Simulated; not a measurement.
# PdCu2Bi2, PBE with spin-orbit coupling: a self-consistent calculation at fixed positions

Program: an electronic-structure code (development build), plane waves with its own PAW datasets. The cell is a known structure type with other elements put in, then strained and with its atoms displaced. It was generated, and needn't be a real material.

## Input

Lengths are in Å, energies in eV and positions fractional. Keys for the starting density, mixing and convergence are left out.

```yaml
crystal:
  lattice:
    - [0.028096, 3.967558, -0.004369]
    - [3.984886, 0.028096, -0.005796]
    - [2.016757, 2.005565, -7.007352]
  atoms:
    - { symbol: Pd, position: [0.024406, 0.997073, 0.001981], spin: 1, spin_axis: [0.26668, 0.2652, -0.92658] }
    - { symbol: Cu, position: [0.730843, 0.255534, 0.523035], spin: 1, spin_axis: [0.26668, 0.2652, -0.92658] }
    - { symbol: Cu, position: [0.179594, 0.725857, 0.519649], spin: 1, spin_axis: [0.26668, 0.2652, -0.92658] }
    - { symbol: Bi, position: [0.361304, 0.406068, 0.271477] }
    - { symbol: Bi, position: [0.607866, 0.628073, 0.738965] }
kpoints:
  mp_grid: { grid: [5, 5, 3], shift: [0.0, 0.5, 0.0] }
magnetization:
  noncollinear: true
  spin_orbit: true
scf:
  occupations: { method: fermi_dirac }
hamiltonian:
  pseudopotentials: { kind: paw_fr }
  xc: pbe
basis:
  ecutwfc: 420
```

## Result

- Free energy: -45100.0562 eV per cell, -9020.0112 eV per atom (its zero depends on the PAW datasets)
- Energy extrapolated to zero smearing: -45100.0012 eV per cell
- Valence electrons: 86
- k-points at the start of the run: 75
- Spin: spinor wavefunctions, with every site's spin moment under 0.01 μB

Electrons near each atom are the smooth valence density's integral over a sphere (radii in Å: Pd 1.40, Cu 1.40, Bi 1.40). The spheres may overlap, only waves up to 11 Å⁻¹ are summed, and the values aren't ionic charges.

| Atom | Electrons |
|---|---|
| Pd 1 | 16.92 |
| Cu 2 | 18.76 |
| Cu 3 | 18.80 |
| Bi 4 | 12.92 |
| Bi 5 | 13.07 |

Long-wave Fourier components of the smooth valence density, as its integral over the cell times exp(-iG·r), in electrons:

| h k l | d, Å | Re | Im |
|---|---|---|---|
| 0 0 1 | 7.002 | -21.7 | 4.68 |
| 0 1 1 | 3.835 | 6.06 | 1.37 |
| 0 1 0 | 3.829 | -4.31 | 1.70 |
| 1 0 1 | 3.819 | -4.14 | -3.86 |
| 1 0 0 | 3.815 | 4.45 | -2.03 |
| 0 0 2 | 3.501 | 25.0 | -7.37 |
| 0 1 2 | 3.035 | 22.3 | -1.79 |
| 0 1 -1 | 3.026 | 25.5 | -0.01 |
| 1 0 2 | 3.026 | 30.3 | -1.62 |
| 1 0 -1 | 3.020 | 19.7 | -1.87 |
| 1 1 1 | 2.831 | -1.24 | -7.86 |
| 1 -1 0 | 2.792 | -2.32 | -5.17 |
| 1 1 2 | 2.628 | 32.3 | 0.54 |
| 1 1 0 | 2.622 | 36.4 | 7.39 |

This state isn't known to be the ground state.
